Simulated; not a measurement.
# Cl6K2Ti, a composed functional: a self-consistent calculation at fixed positions

Program: an electronic-structure code (development build), plane waves with its own PAW datasets. The cell is strained, with displaced atoms. It was generated, and needn't be a real material.

## Input

Lengths are in Å, energies in eV and positions fractional. Keys for the starting density, mixing and convergence are left out.

```yaml
crystal:
  lattice:
    - [0.092383, 4.572347, 4.737206]
    - [4.837195, -0.099732, 4.929321]
    - [4.877668, 4.804935, -0.140205]
  atoms:
    - { symbol: Cl, position: [0.757727, 0.249552, 0.223081] }
    - { symbol: Cl, position: [0.246389, 0.761396, 0.235051] }
    - { symbol: Cl, position: [0.253097, 0.751114, 0.758496] }
    - { symbol: Cl, position: [0.756293, 0.239264, 0.758128] }
    - { symbol: Cl, position: [0.255337, 0.235894, 0.765512] }
    - { symbol: Cl, position: [0.761571, 0.756975, 0.24689] }
    - { symbol: K, position: [0.245221, 0.243153, 0.253675] }
    - { symbol: K, position: [0.764083, 0.745045, 0.747844] }
    - { symbol: Ti, position: [0.002415, 0.000978, 0.002913] }
kpoints:
  mp_grid: { grid: [4, 3, 3], shift: [0.0, 0.0, 0.0] }
magnetization:
  spin_polarized: false
scf:
  occupations: { method: tetrahedron }
  lower_state_search: "off"
hamiltonian:
  pseudopotentials: { kind: paw }
  xc:
    exchange: { pbe: { weight: 1.0, kappa: 1.053, mu: 0.1324 } }
    correlation: pbesol
basis:
  ecutwfc: 420
```

## Result

- Free energy: -11914.0883 eV per cell, -1323.7876 eV per atom (its zero depends on the PAW datasets)
- Valence electrons: 72
- k-points at the start of the run: 19
- Spin: not polarised

Electrons near each atom are the smooth valence density's integral over a sphere (radii in Å: Cl 1.28, K 1.40, Ti 1.40). The spheres may overlap, only waves up to 11 Å⁻¹ are summed, and the values aren't ionic charges.

| Atom | Electrons |
|---|---|
| Cl 1 | 6.25 |
| Cl 2 | 6.25 |
| Cl 3 | 6.22 |
| Cl 4 | 6.23 |
| Cl 5 | 6.22 |
| Cl 6 | 6.22 |
| K 7 | 7.80 |
| K 8 | 7.80 |
| Ti 9 | 11.19 |

Long-wave Fourier components of the smooth valence density, as its integral over the cell times exp(-iG·r), in electrons:

| h k l | d, Å | Re | Im |
|---|---|---|---|
| 0 0 1 | 5.720 | 12.6 | -0.06 |
| 0 1 0 | 5.653 | 11.7 | -0.03 |
| 1 1 1 | 5.502 | 11.1 | -0.34 |
| 1 0 0 | 5.361 | 11.4 | -0.21 |
| 1 1 0 | 4.894 | 6.64 | -0.49 |
| 0 1 1 | 4.810 | 6.65 | -1.25 |
| 1 0 1 | 4.729 | 6.48 | -0.73 |
| 0 1 -1 | 3.525 | 10.9 | -0.24 |
| 1 2 1 | 3.451 | 10.8 | 0.39 |
| 1 1 2 | 3.421 | 10.9 | -2.29 |
| 1 0 -1 | 3.410 | 10.8 | 0.38 |
| 1 -1 0 | 3.325 | 10.6 | -1.08 |
| 2 1 1 | 3.289 | 10.5 | 0.15 |
| 1 2 0 | 2.998 | 6.05 | -0.23 |

This state isn't known to be the ground state.
